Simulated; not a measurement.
# Ni4O4Ge4, a composed functional: a self-consistent calculation at fixed positions

Program: an electronic-structure code (development build), plane waves with its own PAW datasets. The cell is a known structure type with other elements put in, at an estimated volume. It was generated, and needn't be a real material.

## Input

Lengths are in Å, energies in eV and positions fractional. Keys for the starting density, mixing and convergence are left out.

```yaml
crystal:
  lattice:
    - [5.903152, 0.0, 0.0]
    - [0.0, 3.693926, 0.0]
    - [0.0, 0.0, 6.349971]
  atoms:
    - { symbol: Ni, position: [0.199, 0.25, 0.09] }
    - { symbol: Ni, position: [0.301, 0.75, 0.59] }
    - { symbol: Ni, position: [0.699, 0.25, 0.41] }
    - { symbol: Ni, position: [0.801, 0.75, 0.91] }
    - { symbol: O, position: [0.0, 0.25, 0.7] }
    - { symbol: O, position: [0.5, 0.75, 0.2] }
    - { symbol: O, position: [0.5, 0.25, 0.8] }
    - { symbol: O, position: [0.0, 0.75, 0.3] }
    - { symbol: Ge, position: [0.301, 0.25, 0.41] }
    - { symbol: Ge, position: [0.199, 0.75, 0.91] }
    - { symbol: Ge, position: [0.801, 0.25, 0.09] }
    - { symbol: Ge, position: [0.699, 0.75, 0.59] }
kpoints:
  mp_grid: { grid: [3, 5, 3], shift: [0.0, 0.5, 0.0] }
magnetization:
  spin_polarized: false
scf:
  occupations: { method: cold, width: 0.0191 }
  lower_state_search: "off"
hamiltonian:
  pseudopotentials: { kind: paw }
  xc: { exchange: r2scan, correlation: pbesol }
basis:
  ecutwfc: 500
```

## Result

- Free energy: -42894.8291 eV per cell, -3574.5691 eV per atom (its zero depends on the PAW datasets)
- Energy extrapolated to zero smearing: -42894.8289 eV per cell
- Valence electrons: 152
- k-points at the start of the run: 12
- Spin: not polarised

Electrons near each atom are the smooth valence density's integral over a sphere (radii in Å: Ni 1.38, O 0.95, Ge 1.40). The spheres may overlap, only waves up to 11 Å⁻¹ are summed, and the values aren't ionic charges.

| Atom | Electrons |
|---|---|
| Ni 1 | 18.11 |
| Ni 2 | 18.11 |
| Ni 3 | 18.11 |
| Ni 4 | 18.11 |
| O 5 | 5.48 |
| O 6 | 5.48 |
| O 7 | 5.48 |
| O 8 | 5.48 |
| Ge 9 | 13.39 |
| Ge 10 | 13.39 |
| Ge 11 | 13.39 |
| Ge 12 | 13.39 |

Long-wave Fourier components of the smooth valence density, as its integral over the cell times exp(-iG·r), in electrons:

| h k l | d, Å | Re | Im |
|---|---|---|---|
| 1 0 1 | 4.324 | 22.2 | 0.00 |
| 1 0 -1 | 4.324 | 22.2 | 0.00 |
| 0 1 1 | 3.193 | -33.8 | 0.00 |
| 0 1 -1 | 3.193 | 33.8 | 0.00 |
| 0 0 2 | 3.175 | 25.8 | 0.00 |
| 2 0 0 | 2.952 | -56.3 | 0.00 |
| 1 1 1 | 2.808 | -12.6 | 0.00 |
| 1 1 -1 | 2.808 | -12.6 | 0.00 |
| 1 -1 1 | 2.808 | 12.6 | 0.00 |
| 1 -1 -1 | 2.808 | 12.6 | 0.00 |
| 1 0 2 | 2.796 | -13.5 | 0.00 |
| 1 0 -2 | 2.796 | 13.5 | 0.00 |
| 2 0 1 | 2.677 | -5.03 | 0.00 |
| 2 0 -1 | 2.677 | 5.03 | 0.00 |

This state isn't known to be the ground state.
